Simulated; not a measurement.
# Mg4Li4N4, PBE: a self-consistent calculation at fixed positions

Program: an electronic-structure code (development build), plane waves with its own PAW datasets. The cell is a slab in vacuum. It was generated, and needn't be a real material.

## Input

Lengths are in Å, energies in eV and positions fractional. Keys for the starting density, mixing and convergence are left out.

```yaml
crystal:
  lattice:
    - [5.016006, 0.0, 0.0]
    - [-0.024235, 7.228828, 0.0]
    - [0.0, 0.0, 14.872828]
  atoms:
    - { symbol: Mg, position: [0.018888, 0.134742, 0.177302] }
    - { symbol: Mg, position: [0.510792, 0.358378, 0.061723] }
    - { symbol: Mg, position: [0.48318, 0.642465, 0.175364] }
    - { symbol: Mg, position: [0.98105, 0.861134, 0.056902] }
    - { symbol: Li, position: [0.525558, 0.088346, 0.177257] }
    - { symbol: Li, position: [0.025788, 0.408301, 0.060689] }
    - { symbol: Li, position: [0.965292, 0.593534, 0.178033] }
    - { symbol: Li, position: [0.487667, 0.909972, 0.065898] }
    - { symbol: "N", position: [0.261281, 0.377321, 0.179314] }
    - { symbol: "N", position: [0.769595, 0.121494, 0.062542] }
    - { symbol: "N", position: [0.211306, 0.875219, 0.183086] }
    - { symbol: "N", position: [0.721942, 0.61597, 0.05765] }
kpoints:
  mp_grid: { grid: [4, 3, 1], shift: [0.5, 0.0, 0.0] }
magnetization:
  spin_polarized: false
scf:
  occupations: { method: fermi_dirac }
  lower_state_search: "off"
hamiltonian:
  pseudopotentials: { kind: paw }
  xc: pbe
basis:
  ecutwfc: 420
```

## Result

- Free energy: -10050.5070 eV per cell, -837.5423 eV per atom (its zero depends on the PAW datasets)
- Energy extrapolated to zero smearing: -10050.5045 eV per cell
- Valence electrons: 72
- k-points at the start of the run: 6
- Spin: not polarised

Electrons near each atom are the smooth valence density's integral over a sphere (radii in Å: Mg 1.40, Li 1.40, N 1.02). The spheres may overlap, only waves up to 11 Å⁻¹ are summed, and the values aren't ionic charges.

| Atom | Electrons |
|---|---|
| Mg 1 | 9.33 |
| Mg 2 | 9.27 |
| Mg 3 | 9.24 |
| Mg 4 | 9.18 |
| Li 5 | 3.02 |
| Li 6 | 3.03 |
| Li 7 | 3.00 |
| Li 8 | 3.06 |
| N 9 | 4.68 |
| N 10 | 4.72 |
| N 11 | 4.68 |
| N 12 | 4.69 |

Long-wave Fourier components of the smooth valence density, as its integral over the cell times exp(-iG·r), in electrons:

| h k l | d, Å | Re | Im |
|---|---|---|---|
| 0 0 1 | 14.873 | 48.3 | -44.8 |
| 0 0 2 | 7.436 | 3.69 | -49.5 |
| 0 1 0 | 7.229 | 0.34 | 0.15 |
| 0 1 1 | 6.502 | 0.04 | -0.33 |
| 0 1 -1 | 6.502 | 0.02 | 0.40 |
| 0 1 2 | 5.183 | -0.66 | -0.16 |
| 0 1 -2 | 5.183 | -0.13 | 0.06 |
| 1 0 0 | 5.016 | 0.43 | 0.04 |
| 0 0 3 | 4.958 | -17.4 | -21.8 |
| 1 0 1 | 4.753 | -5.71 | 5.07 |
| 1 0 -1 | 4.753 | 5.71 | 5.78 |
| 1 0 2 | 4.158 | -1.30 | 13.9 |
| 1 0 -2 | 4.158 | 0.31 | 13.4 |
| 1 -1 0 | 4.128 | 15.4 | 0.12 |

This state isn't known to be the ground state.
